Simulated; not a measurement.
# PuO2, r2SCAN +U with spin-orbit coupling: a self-consistent calculation at fixed positions

Program: an electronic-structure code (development build), plane waves with its own PAW datasets. The cell is a known structure type with other elements put in, at an estimated volume. It was generated, and needn't be a real material.

## Input

Lengths are in Å, energies in eV and positions fractional. Keys for the starting density, mixing and convergence are left out.

```yaml
crystal:
  lattice:
    - [0.0, 2.70822502, 2.70822502]
    - [2.70822502, 0.0, 2.70822502]
    - [2.70822502, 2.70822502, 0.0]
  atoms:
    - { symbol: Pu, position: [0.0, 0.0, 0.0] }
    - { symbol: O, position: [0.25, 0.25, 0.25] }
    - { symbol: O, position: [0.75, 0.75, 0.75] }
kpoints:
  mp_grid: { grid: [6, 6, 6], shift: [0.0, 0.0, 0.0] }
magnetization:
  noncollinear: true
  spin_orbit: true
scf:
  occupations: { method: gaussian, width: 0.0408 }
hamiltonian:
  pseudopotentials: { kind: paw_fr }
  xc: r2scan
  hubbard:
    projectors: all-electron-ortho-atomic
    sites: [{ species: Pu, l: f, u_eff: 5.12 }]
basis:
  ecutwfc: 500
```

## Result

- Free energy: -16189.2183 eV per cell, -5396.4061 eV per atom (its zero depends on the PAW datasets)
- Energy extrapolated to zero smearing: -16189.2183 eV per cell
- Valence electrons: 28
- k-points at the start of the run: 112 (the crystal's symmetry wasn't imposed)
- Spin: spinor wavefunctions, with every site's spin moment under 0.01 μB

Electrons near each atom are the smooth valence density's integral over a sphere (radii in Å: Pu 1.40, O 0.95). The spheres may overlap, only waves up to 11 Å⁻¹ are summed, and the values aren't ionic charges.

| Atom | Electrons |
|---|---|
| Pu 1 | 13.06 |
| O 2 | 5.79 |
| O 3 | 5.79 |

Eigenvalues of the Hubbard occupation matrices (spin and orbital together):

- Pu 1 5f: 0.04 0.04 0.04 0.04 0.04 0.04 0.04 0.04 0.16 0.16 0.99 0.99 0.99 0.99

Long-wave Fourier components of the smooth valence density, as the integral over the cell of the density times exp(-iG·r), in electrons:

| h k l | d, Å | Re | Im |
|---|---|---|---|
| 0 1 0 | 3.127 | 7.69 | 0.00 |
| 1 0 0 | 3.127 | 7.69 | 0.00 |
| 0 0 1 | 3.127 | 7.69 | 0.00 |
| 1 1 1 | 3.127 | 7.69 | 0.00 |
| 0 1 1 | 2.708 | -2.23 | 0.00 |
| 1 0 1 | 2.708 | -2.23 | 0.00 |
| 1 1 0 | 2.708 | -2.23 | 0.00 |
| 1 -1 0 | 1.915 | 8.76 | 0.00 |
| 1 2 1 | 1.915 | 8.75 | 0.00 |
| 2 1 1 | 1.915 | 8.75 | 0.00 |
| 0 1 -1 | 1.915 | 8.76 | 0.00 |
| 1 0 -1 | 1.915 | 8.76 | 0.00 |
| 1 1 2 | 1.915 | 8.75 | 0.00 |
| 0 2 1 | 1.633 | 1.70 | 0.00 |

A later search on this cell and these settings reached a state 908 meV per atom lower, so the state above isn't the ground state. An open f shell has many self-consistent states, and a run often ends in a higher one.
